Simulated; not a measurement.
# Ni2Ge2Y, PBEsol: a self-consistent calculation at fixed positions

Program: an electronic-structure code (development build), plane waves with its own PAW datasets. The cell is a crystal's, with a point defect. It was generated, and needn't be a real material.

## Input

Lengths are in Å, energies in eV and positions fractional. Keys for the starting density, mixing and convergence are left out.

```yaml
crystal:
  lattice:
    - [0.009476, 3.97497, -0.024686]
    - [3.955953, 0.009476, -0.0021]
    - [1.985262, 2.022165, -4.947705]
  atoms:
    - { symbol: Ni, position: [0.288658, 0.771153, 0.466271] }
    - { symbol: Ni, position: [0.729338, 0.244771, 0.551104] }
    - { symbol: Ge, position: [0.429669, 0.369225, 0.282282] }
    - { symbol: Ge, position: [0.657666, 0.634292, 0.764449] }
    - { symbol: "Y", position: [0.986048, 0.97455, 0.022316] }
kpoints:
  mp_grid: { grid: [5, 5, 4], shift: [0.5, 0.0, 0.5] }
magnetization:
  spin_polarized: false
scf:
  occupations: { method: fermi_dirac }
  lower_state_search: "off"
hamiltonian:
  pseudopotentials: { kind: paw }
  xc: pbesol
basis:
  ecutwfc: 420
```

## Result

- Free energy: -23915.1262 eV per cell, -4783.0252 eV per atom (its zero depends on the PAW datasets)
- Energy extrapolated to zero smearing: -23915.0758 eV per cell
- Valence electrons: 75
- k-points at the start of the run: 50
- Spin: not polarised

Electrons near each atom are the smooth valence density's integral over a sphere (radii in Å: Ni 1.38, Ge 1.40, Y 1.40). The spheres may overlap, only waves up to 11 Å⁻¹ are summed, and the values aren't ionic charges.

| Atom | Electrons |
|---|---|
| Ni 1 | 18.06 |
| Ni 2 | 18.04 |
| Ge 3 | 13.62 |
| Ge 4 | 13.37 |
| Y 5 | 8.94 |

Long-wave Fourier components of the smooth valence density, as its integral over the cell times exp(-iG·r), in electrons:

| h k l | d, Å | Re | Im |
|---|---|---|---|
| 0 0 1 | 4.934 | -24.4 | 0.76 |
| 1 0 1 | 3.703 | -7.95 | 5.36 |
| 0 1 1 | 3.673 | -2.99 | 1.94 |
| 1 0 0 | 3.671 | -14.7 | 5.29 |
| 0 1 0 | 3.671 | -5.60 | 1.08 |
| 1 1 1 | 2.811 | -4.44 | -3.05 |
| 1 -1 0 | 2.797 | -3.62 | -5.00 |
| 1 0 2 | 2.550 | 24.7 | -9.96 |
| 0 1 2 | 2.530 | 5.92 | -2.71 |
| 0 1 -1 | 2.528 | 8.84 | 3.04 |
| 1 0 -1 | 2.519 | 26.9 | -0.63 |
| 0 0 2 | 2.467 | 8.38 | 1.56 |
| 1 1 2 | 2.452 | 25.0 | -3.89 |
| 1 -1 1 | 2.442 | 25.1 | -1.11 |

This state isn't known to be the ground state.
